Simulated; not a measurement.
# Sc4Si4Al2, PBE: a self-consistent calculation at fixed positions

Program: an electronic-structure code (development build), plane waves with its own PAW datasets. The cell is a known structure type with other elements put in, at an estimated volume. It was generated, and needn't be a real material.

## Input

Lengths are in Å, energies in eV and positions fractional. Keys for the starting density, mixing and convergence are left out.

```yaml
crystal:
  lattice:
    - [6.985538, 0.0, 0.0]
    - [0.0, 6.985538, 0.0]
    - [0.0, 0.0, 3.822395]
  atoms:
    - { symbol: Sc, position: [0.17314, 0.67314, 0.5] }
    - { symbol: Sc, position: [0.32686, 0.17314, 0.5] }
    - { symbol: Sc, position: [0.82686, 0.32686, 0.5] }
    - { symbol: Sc, position: [0.67314, 0.82686, 0.5] }
    - { symbol: Si, position: [0.37478, 0.87478, 0.0] }
    - { symbol: Si, position: [0.12522, 0.37478, 0.0] }
    - { symbol: Si, position: [0.62522, 0.12522, 0.0] }
    - { symbol: Si, position: [0.87478, 0.62522, 0.0] }
    - { symbol: Al, position: [0.0, 0.0, 0.0] }
    - { symbol: Al, position: [0.5, 0.5, 0.0] }
kpoints:
  mp_grid: { grid: [3, 3, 5], shift: [0.5, 0.5, 0.0] }
magnetization:
  spin_polarized: false
scf:
  occupations: { method: fermi_dirac }
  lower_state_search: "off"
hamiltonian:
  pseudopotentials: { kind: paw }
  xc: pbe
basis:
  ecutwfc: 420
```

## Result

- Free energy: -12168.0253 eV per cell, -1216.8025 eV per atom (its zero depends on the PAW datasets)
- Energy extrapolated to zero smearing: -12167.9444 eV per cell
- Valence electrons: 66
- k-points at the start of the run: 9
- Spin: not polarised

Electrons near each atom are the smooth valence density's integral over a sphere (radii in Å: Sc 1.40, Si 1.40, Al 1.40). The spheres may overlap, only waves up to 11 Å⁻¹ are summed, and the values aren't ionic charges.

| Atom | Electrons |
|---|---|
| Sc 1 | 9.58 |
| Sc 2 | 9.58 |
| Sc 3 | 9.58 |
| Sc 4 | 9.58 |
| Si 5 | 3.45 |
| Si 6 | 3.45 |
| Si 7 | 3.45 |
| Si 8 | 3.45 |
| Al 9 | 1.94 |
| Al 10 | 1.94 |

Long-wave Fourier components of the smooth valence density, as its integral over the cell times exp(-iG·r), in electrons:

| h k l | d, Å | Re | Im |
|---|---|---|---|
| 1 1 0 | 4.939 | -9.32 | 0.00 |
| 1 -1 0 | 4.939 | -9.32 | 0.00 |
| 0 0 1 | 3.822 | -20.8 | 0.00 |
| 0 2 0 | 3.493 | -14.6 | 0.00 |
| 2 0 0 | 3.493 | -14.6 | 0.00 |
| 1 2 0 | 3.124 | -15.5 | 0.00 |
| 1 -2 0 | 3.124 | 15.5 | 0.00 |
| 2 1 0 | 3.124 | 15.5 | 0.00 |
| 2 -1 0 | 3.124 | -15.5 | 0.00 |
| 1 1 1 | 3.023 | 4.27 | 0.00 |
| 1 1 -1 | 3.023 | 4.27 | 0.00 |
| 1 -1 1 | 3.023 | 4.27 | 0.00 |
| 1 -1 -1 | 3.023 | 4.27 | 0.00 |
| 0 2 1 | 2.578 | 12.7 | 0.00 |

This state isn't known to be the ground state.
